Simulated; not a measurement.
# Zn4S4, a composed functional: a self-consistent calculation at fixed positions

Program: an electronic-structure code (development build), plane waves with its own PAW datasets. The cell is disordered. It was generated, and needn't be a real material.

## Input

Lengths are in Å, energies in eV and positions fractional. Keys for the starting density, mixing and convergence are left out.

```yaml
crystal:
  lattice:
    - [5.394133, -1.227741, -0.573516]
    - [-0.517637, 5.581618, -0.061081]
    - [-0.566807, 0.949628, 6.336264]
  atoms:
    - { symbol: Zn, position: [0.397895, 0.173134, 0.283461] }
    - { symbol: Zn, position: [0.718174, 0.544986, 0.610893] }
    - { symbol: Zn, position: [0.660538, 0.782839, 0.169671] }
    - { symbol: Zn, position: [0.474423, 0.002066, 0.743056] }
    - { symbol: S, position: [0.031844, 0.61959, 0.023697] }
    - { symbol: S, position: [0.321794, 0.402185, 0.861724] }
    - { symbol: S, position: [0.188649, 0.597575, 0.455712] }
    - { symbol: S, position: [0.902148, 0.095774, 0.520578] }
kpoints:
  mp_grid: { grid: [4, 4, 3], shift: [0.0, 0.5, 0.5] }
magnetization:
  spin_polarized: false
scf:
  occupations: { method: cold, width: 0.0252 }
  lower_state_search: "off"
hamiltonian:
  pseudopotentials: { kind: paw }
  xc: { exchange: { b88: 0.1, slater: 0.9 }, correlation: pbe }
basis:
  ecutwfc: 420
```

## Result

- Free energy: -16324.5547 eV per cell, -2040.5693 eV per atom (its zero depends on the PAW datasets)
- Energy extrapolated to zero smearing: -16324.5544 eV per cell
- Valence electrons: 72
- k-points at the start of the run: 24
- Spin: not polarised

Electrons near each atom are the smooth valence density's integral over a sphere (radii in Å: Zn 1.40, S 1.32). The spheres may overlap, only waves up to 11 Å⁻¹ are summed, and the values aren't ionic charges.

| Atom | Electrons |
|---|---|
| Zn 1 | 10.75 |
| Zn 2 | 10.79 |
| Zn 3 | 10.75 |
| Zn 4 | 10.75 |
| S 5 | 4.89 |
| S 6 | 4.89 |
| S 7 | 4.88 |
| S 8 | 4.87 |

Long-wave Fourier components of the smooth valence density, as its integral over the cell times exp(-iG·r), in electrons:

| h k l | d, Å | Re | Im |
|---|---|---|---|
| 0 0 1 | 6.253 | -7.30 | 0.02 |
| 0 1 0 | 5.315 | 0.40 | 4.25 |
| 1 0 0 | 5.199 | -18.2 | 4.60 |
| 1 0 -1 | 4.423 | 0.91 | -3.37 |
| 1 -1 0 | 4.399 | 1.64 | -7.59 |
| 0 1 1 | 4.226 | 2.99 | 2.43 |
| 1 -1 -1 | 4.055 | -1.45 | 15.6 |
| 0 1 -1 | 3.894 | 0.82 | 8.28 |
| 1 0 1 | 3.676 | -2.36 | -3.82 |
| 1 1 0 | 3.277 | -23.9 | -1.27 |
| 1 -1 1 | 3.268 | 2.74 | -3.75 |
| 0 0 2 | 3.127 | -12.2 | -10.2 |
| 1 1 -1 | 2.985 | -12.5 | -0.23 |
| 1 0 -2 | 2.931 | 1.99 | 1.27 |

This state isn't known to be the ground state.
